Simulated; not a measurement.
# Be2Sr2In2, PBEsol: a self-consistent calculation at fixed positions

Program: an electronic-structure code (development build), plane waves with its own PAW datasets. The cell is a known structure type with other elements put in, at an estimated volume. It was generated, and needn't be a real material.

## Input

Lengths are in Å, energies in eV and positions fractional. Keys for the starting density, mixing and convergence are left out.

```yaml
crystal:
  lattice:
    - [4.576554, 0.0, 0.0]
    - [-2.288277, 3.963412, 0.0]
    - [0.0, 0.0, 7.424505]
  atoms:
    - { symbol: Be, position: [0.3333, 0.6667, 0.0] }
    - { symbol: Be, position: [0.6666, 0.3333, 0.5] }
    - { symbol: Sr, position: [0.0, 0.0, 0.159] }
    - { symbol: Sr, position: [0.0, 0.0, 0.659] }
    - { symbol: In, position: [0.3333, 0.6667, 0.391] }
    - { symbol: In, position: [0.6666, 0.3333, 0.891] }
kpoints:
  mp_grid: { grid: [5, 5, 3], shift: [0.0, 0.0, 0.5] }
magnetization:
  spin_polarized: false
scf:
  occupations: { method: fermi_dirac }
  lower_state_search: "off"
hamiltonian:
  pseudopotentials: { kind: paw }
  xc: pbesol
basis:
  ecutwfc: 420
```

## Result

- Free energy: -18215.3260 eV per cell, -3035.8877 eV per atom (its zero depends on the PAW datasets)
- Energy extrapolated to zero smearing: -18215.2270 eV per cell
- Valence electrons: 50
- k-points at the start of the run: 24
- Spin: not polarised

Electrons near each atom are the smooth valence density's integral over a sphere (radii in Å: Be 1.31, Sr 1.40, In 1.40). The spheres may overlap, only waves up to 11 Å⁻¹ are summed, and the values aren't ionic charges.

| Atom | Electrons |
|---|---|
| Be 1 | 1.59 |
| Be 2 | 1.59 |
| Sr 3 | 8.18 |
| Sr 4 | 8.18 |
| In 5 | 11.59 |
| In 6 | 11.59 |

Long-wave Fourier components of the smooth valence density, as its integral over the cell times exp(-iG·r), in electrons:

| h k l | d, Å | Re | Im |
|---|---|---|---|
| 1 0 0 | 3.963 | 1.88 | 0.00 |
| 1 -1 0 | 3.963 | 1.88 | 0.00 |
| 0 1 0 | 3.963 | 1.88 | 0.00 |
| 0 0 2 | 3.712 | 0.54 | 6.90 |
| 1 0 1 | 3.496 | -9.41 | 10.1 |
| 1 0 -1 | 3.496 | 9.40 | 10.1 |
| 1 -1 1 | 3.496 | 9.41 | -10.1 |
| 1 -1 -1 | 3.496 | -9.40 | -10.1 |
| 0 1 1 | 3.496 | 9.40 | -10.1 |
| 0 1 -1 | 3.496 | -9.40 | -10.1 |
| 1 0 2 | 2.709 | -5.08 | -14.1 |
| 1 0 -2 | 2.709 | -5.08 | 14.1 |
| 1 -1 2 | 2.709 | -5.08 | -14.1 |
| 1 -1 -2 | 2.709 | -5.08 | 14.1 |

This state isn't known to be the ground state.
